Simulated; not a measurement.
# BaF6Cr, r2SCAN: a self-consistent calculation at fixed positions

Program: an electronic-structure code (development build), plane waves with its own PAW datasets. The cell matches entry 1525278 of the Crystallography Open Database, at 0.999 times its volume per atom.

## Input

Lengths are in Å, energies in eV and positions fractional. Keys for the starting density, mixing and convergence are left out.

```yaml
crystal:
  lattice:
    - [3.662745, 2.114686, 2.378185]
    - [-3.662745, 2.114686, 2.378185]
    - [0.0, -4.229371, 2.378185]
  atoms:
    - { symbol: Ba, position: [0.5, 0.5, 0.5] }
    - { symbol: F, position: [0.26, 0.897, 0.26] }
    - { symbol: F, position: [0.26, 0.26, 0.897] }
    - { symbol: F, position: [0.897, 0.26, 0.26] }
    - { symbol: F, position: [0.74, 0.103, 0.74] }
    - { symbol: F, position: [0.103, 0.74, 0.74] }
    - { symbol: F, position: [0.74, 0.74, 0.103] }
    - { symbol: Cr, position: [0.0, 0.0, 0.0] }
kpoints:
  mp_grid: { grid: [4, 4, 4], shift: [0.0, 0.0, 0.0] }
magnetization:
  spin_polarized: false
scf:
  occupations: { method: methfessel_paxton, width: 0.1144 }
  lower_state_search: "off"
hamiltonian:
  pseudopotentials: { kind: paw }
  xc: r2scan
basis:
  ecutwfc: 500
```

## Result

- Free energy: -14213.5756 eV per cell, -1776.6970 eV per atom (its zero depends on the PAW datasets)
- Energy extrapolated to zero smearing: -14213.5670 eV per cell
- Valence electrons: 66
- k-points at the start of the run: 13
- Spin: not polarised

Electrons near each atom are the smooth valence density's integral over a sphere (radii in Å: Ba 1.40, F 0.96, Cr 1.40). The spheres may overlap, only waves up to 11 Å⁻¹ are summed, and the values aren't ionic charges.

| Atom | Electrons |
|---|---|
| Ba 1 | 7.30 |
| F 2 | 6.74 |
| F 3 | 6.74 |
| F 4 | 6.74 |
| F 5 | 6.74 |
| F 6 | 6.74 |
| F 7 | 6.74 |
| Cr 8 | 15.23 |

Long-wave Fourier components of the smooth valence density, as its integral over the cell times exp(-iG·r), in electrons:

| h k l | d, Å | Re | Im |
|---|---|---|---|
| 0 1 0 | 4.741 | 13.8 | 0.00 |
| 1 0 0 | 4.741 | 13.8 | 0.00 |
| 0 0 1 | 4.741 | 13.8 | 0.00 |
| 1 -1 0 | 3.663 | 11.1 | 0.00 |
| 1 0 -1 | 3.663 | 11.1 | 0.00 |
| 0 1 -1 | 3.663 | 11.1 | 0.00 |
| 0 1 1 | 3.109 | 14.2 | 0.00 |
| 1 0 1 | 3.109 | 14.2 | 0.00 |
| 1 1 0 | 3.109 | 14.2 | 0.00 |
| 1 1 -1 | 2.898 | 15.1 | 0.00 |
| 1 -1 1 | 2.898 | 15.1 | 0.00 |
| 1 -1 -1 | 2.898 | 15.1 | 0.00 |
| 1 1 1 | 2.378 | -18.9 | 0.00 |
| 0 2 0 | 2.370 | -6.43 | 0.00 |

This state isn't known to be the ground state.
